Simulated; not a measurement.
# Bi4MnS7, a composed functional: a self-consistent calculation at fixed positions

Program: an electronic-structure code (development build), plane waves with its own PAW datasets. The cell matches entry 4508260 of the Crystallography Open Database, at 0.988 times its volume per atom.

## Input

Lengths are in Å, energies in eV and positions fractional. Keys for the starting density, mixing and convergence are left out.

```yaml
crystal:
  lattice:
    - [0.0, 3.953492, 0.0]
    - [6.431147, -1.976746, 0.0]
    - [3.000661, 0.0, -11.393287]
  atoms:
    - { symbol: Bi, position: [0.12159, 0.24318, 0.07234] }
    - { symbol: Bi, position: [0.87841, 0.75682, 0.92766] }
    - { symbol: Bi, position: [0.3212, 0.6424, 0.33743] }
    - { symbol: Bi, position: [0.6788, 0.3576, 0.66257] }
    - { symbol: Mn, position: [0.0, 0.0, 0.5] }
    - { symbol: S, position: [0.969, 0.938, 0.3005] }
    - { symbol: S, position: [0.031, 0.062, 0.6995] }
    - { symbol: S, position: [0.2574, 0.5148, 0.8559] }
    - { symbol: S, position: [0.7426, 0.4852, 0.1441] }
    - { symbol: S, position: [0.351, 0.702, 0.5473] }
    - { symbol: S, position: [0.649, 0.298, 0.4527] }
    - { symbol: S, position: [0.5, 0.0, 0.0] }
kpoints:
  mp_grid: { grid: [5, 3, 2], shift: [0.0, 0.0, 0.5] }
magnetization:
  spin_polarized: false
scf:
  occupations: { method: gaussian, width: 0.0703 }
  lower_state_search: "off"
hamiltonian:
  pseudopotentials: { kind: paw }
  xc: { exchange: r2scan, correlation: pbe }
basis:
  ecutwfc: 500
```

## Result

- Free energy: -59885.1171 eV per cell, -4990.4264 eV per atom (its zero depends on the PAW datasets)
- Energy extrapolated to zero smearing: -59885.0985 eV per cell
- Valence electrons: 117
- k-points at the start of the run: 15
- Spin: not polarised

Electrons near each atom are the smooth valence density's integral over a sphere (radii in Å: Bi 1.40, Mn 1.40, S 1.32). The spheres may overlap, only waves up to 11 Å⁻¹ are summed, and the values aren't ionic charges.

| Atom | Electrons |
|---|---|
| Bi 1 | 12.61 |
| Bi 2 | 12.61 |
| Bi 3 | 12.59 |
| Bi 4 | 12.59 |
| Mn 5 | 14.00 |
| S 6 | 5.35 |
| S 7 | 5.35 |
| S 8 | 5.32 |
| S 9 | 5.32 |
| S 10 | 5.31 |
| S 11 | 5.31 |
| S 12 | 5.36 |

Long-wave Fourier components of the smooth valence density, as its integral over the cell times exp(-iG·r), in electrons:

| h k l | d, Å | Re | Im |
|---|---|---|---|
| 0 0 1 | 11.393 | -5.58 | 0.00 |
| 0 1 0 | 6.219 | 0.36 | 0.00 |
| 0 1 1 | 6.158 | 0.06 | 0.00 |
| 0 0 2 | 5.697 | 19.9 | 0.00 |
| 0 1 -1 | 4.954 | -10.8 | 0.00 |
| 0 1 2 | 4.863 | -13.7 | 0.00 |
| 0 0 3 | 3.798 | 9.77 | 0.00 |
| 1 0 0 | 3.768 | 16.0 | 0.00 |
| 1 -1 0 | 3.768 | 16.0 | 0.00 |
| 0 1 -2 | 3.752 | 42.4 | 0.00 |
| 0 1 3 | 3.686 | -30.8 | 0.00 |
| 1 0 1 | 3.662 | -8.69 | 0.00 |
| 1 -1 -1 | 3.662 | -8.69 | 0.00 |
| 1 0 -1 | 3.498 | 14.0 | 0.00 |

This state isn't known to be the ground state.
